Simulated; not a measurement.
# Si2Ti2Ba2, a composed functional: a self-consistent calculation at fixed positions

Program: an electronic-structure code (development build), plane waves with its own PAW datasets. The cell is a known structure type with other elements put in, then strained and with its atoms displaced. It was generated, and needn't be a real material.

## Input

Lengths are in Å, energies in eV and positions fractional. Keys for the starting density, mixing and convergence are left out.

```yaml
crystal:
  lattice:
    - [0.078721, 4.185576, 0.073204]
    - [4.353751, 0.078721, -0.117967]
    - [2.440476, 1.992998, -7.844601]
  atoms:
    - { symbol: Si, position: [0.117671, 0.1271, 0.748351] }
    - { symbol: Si, position: [0.854841, 0.840915, 0.257208] }
    - { symbol: Ti, position: [0.515235, 0.990358, 0.99773] }
    - { symbol: Ti, position: [0.025687, 0.520797, 0.996668] }
    - { symbol: Ba, position: [0.338641, 0.305664, 0.359534] }
    - { symbol: Ba, position: [0.673088, 0.682749, 0.662089] }
kpoints:
  mp_grid: { grid: [3, 3, 1], shift: [0, 0, 0] }
magnetization:
  spin_polarized: false
scf:
  occupations: { method: fermi_dirac, width: 0.1023 }
hamiltonian:
  pseudopotentials: { kind: paw }
  xc:
    exchange: pbe
    correlation: pbe
    exx: { coeff: 0.203, omega: 0.276 }
basis:
  ecutwfc: 420
```

## Result

The hybrid ran on the mesh above. Its free energy and density were then corrected to a 5×4×3 mesh, by adding the change that a PBE run showed between the two meshes.

- Free energy: -18177.1327 eV per cell, -3029.5221 eV per atom (its zero depends on the PAW datasets)
- Valence electrons: 52
- k-points at the start of the run: 5
- Spin: not polarised

Electrons near each atom are the smooth valence density's integral over a sphere (radii in Å: Si 1.40, Ti 1.40, Ba 1.40). The spheres may overlap, only waves up to 11 Å⁻¹ are summed, and the values aren't ionic charges.

| Atom | Electrons |
|---|---|
| Si 1 | 3.39 |
| Si 2 | 3.31 |
| Ti 3 | 10.63 |
| Ti 4 | 10.62 |
| Ba 5 | 7.52 |
| Ba 6 | 7.54 |

Long-wave Fourier components of the smooth valence density, as its integral over the cell times exp(-iG·r), in electrons:

| h k l | d, Å | Re | Im |
|---|---|---|---|
| 0 0 1 | 7.809 | 12.2 | 1.04 |
| 0 1 1 | 4.250 | -2.53 | 2.21 |
| 0 1 0 | 4.127 | -1.39 | 1.88 |
| 1 0 0 | 4.077 | -2.57 | -0.10 |
| 1 0 1 | 4.003 | -1.49 | 0.18 |
| 0 0 2 | 3.905 | 9.94 | 1.20 |
| 0 1 2 | 3.434 | 6.31 | 0.48 |
| 1 0 -1 | 3.320 | 5.74 | -0.56 |
| 0 1 -1 | 3.247 | 5.40 | 2.08 |
| 1 0 2 | 3.203 | 5.44 | -1.76 |
| 1 1 1 | 3.073 | -4.80 | 2.09 |
| 1 -1 0 | 2.957 | -5.27 | 0.81 |
| 1 1 2 | 2.872 | -16.9 | 2.26 |
| 1 1 0 | 2.847 | -17.7 | 2.15 |

This state isn't known to be the ground state.
